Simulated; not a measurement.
# Al4Ag4, BLYP: a self-consistent calculation at fixed positions

Program: an electronic-structure code (development build), plane waves with its own PAW datasets. The cell is strained, with displaced atoms. It was generated, and needn't be a real material.

## Input

Lengths are in Å, energies in eV and positions fractional. Keys for the starting density, mixing and convergence are left out.

```yaml
crystal:
  lattice:
    - [4.540955, 2.620617, -0.006615]
    - [-1.511765, 2.617349, -4.0e-05]
    - [-1.52261, 0.866049, 9.121911]
  atoms:
    - { symbol: Al, position: [0.193481, 0.484356, 0.158399] }
    - { symbol: Al, position: [0.686243, 0.940034, 0.123354] }
    - { symbol: Al, position: [0.294563, 0.136217, 0.858121] }
    - { symbol: Al, position: [0.807052, 0.525457, 0.91241] }
    - { symbol: Ag, position: [0.418513, 0.750331, 0.619719] }
    - { symbol: Ag, position: [0.98341, 0.123042, 0.628291] }
    - { symbol: Ag, position: [0.133772, 0.707438, 0.362206] }
    - { symbol: Ag, position: [0.62748, 0.317493, 0.360041] }
kpoints:
  mp_grid: { grid: [4, 6, 2], shift: [0.0, 0.5, 0.5] }
magnetization:
  spin_polarized: false
scf:
  occupations: { method: fermi_dirac }
  lower_state_search: "off"
hamiltonian:
  pseudopotentials: { kind: paw }
  xc: blyp
basis:
  ecutwfc: 420
```

## Result

- Free energy: -32583.7431 eV per cell, -4072.9679 eV per atom (its zero depends on the PAW datasets)
- Energy extrapolated to zero smearing: -32583.6940 eV per cell
- Valence electrons: 88
- k-points at the start of the run: 24
- Spin: not polarised

Electrons near each atom are the smooth valence density's integral over a sphere (radii in Å: Al 1.40, Ag 1.40). The spheres may overlap, only waves up to 11 Å⁻¹ are summed, and the values aren't ionic charges.

| Atom | Electrons |
|---|---|
| Al 1 | 2.36 |
| Al 2 | 2.14 |
| Al 3 | 1.99 |
| Al 4 | 2.03 |
| Ag 5 | 18.14 |
| Ag 6 | 18.13 |
| Ag 7 | 18.30 |
| Ag 8 | 18.13 |

Long-wave Fourier components of the smooth valence density, as its integral over the cell times exp(-iG·r), in electrons:

| h k l | d, Å | Re | Im |
|---|---|---|---|
| 0 0 1 | 9.121 | -42.0 | -2.89 |
| 1 0 0 | 5.218 | 1.60 | -6.82 |
| 1 0 -1 | 4.733 | -4.67 | 3.18 |
| 0 0 2 | 4.560 | -5.26 | -0.54 |
| 1 0 1 | 4.349 | 3.40 | 7.55 |
| 1 0 -2 | 3.613 | 3.86 | 2.35 |
| 1 0 2 | 3.278 | -5.63 | -1.82 |
| 0 0 3 | 3.040 | 38.5 | 5.93 |
| 0 1 0 | 2.982 | 0.30 | 4.29 |
| 0 1 1 | 2.982 | -2.44 | 9.45 |
| 1 0 -3 | 2.746 | -1.40 | -2.32 |
| 0 1 -1 | 2.707 | 0.67 | -15.6 |
| 0 1 2 | 2.707 | 4.13 | -14.8 |
| 2 0 0 | 2.609 | 14.6 | -10.6 |

This state isn't known to be the ground state.
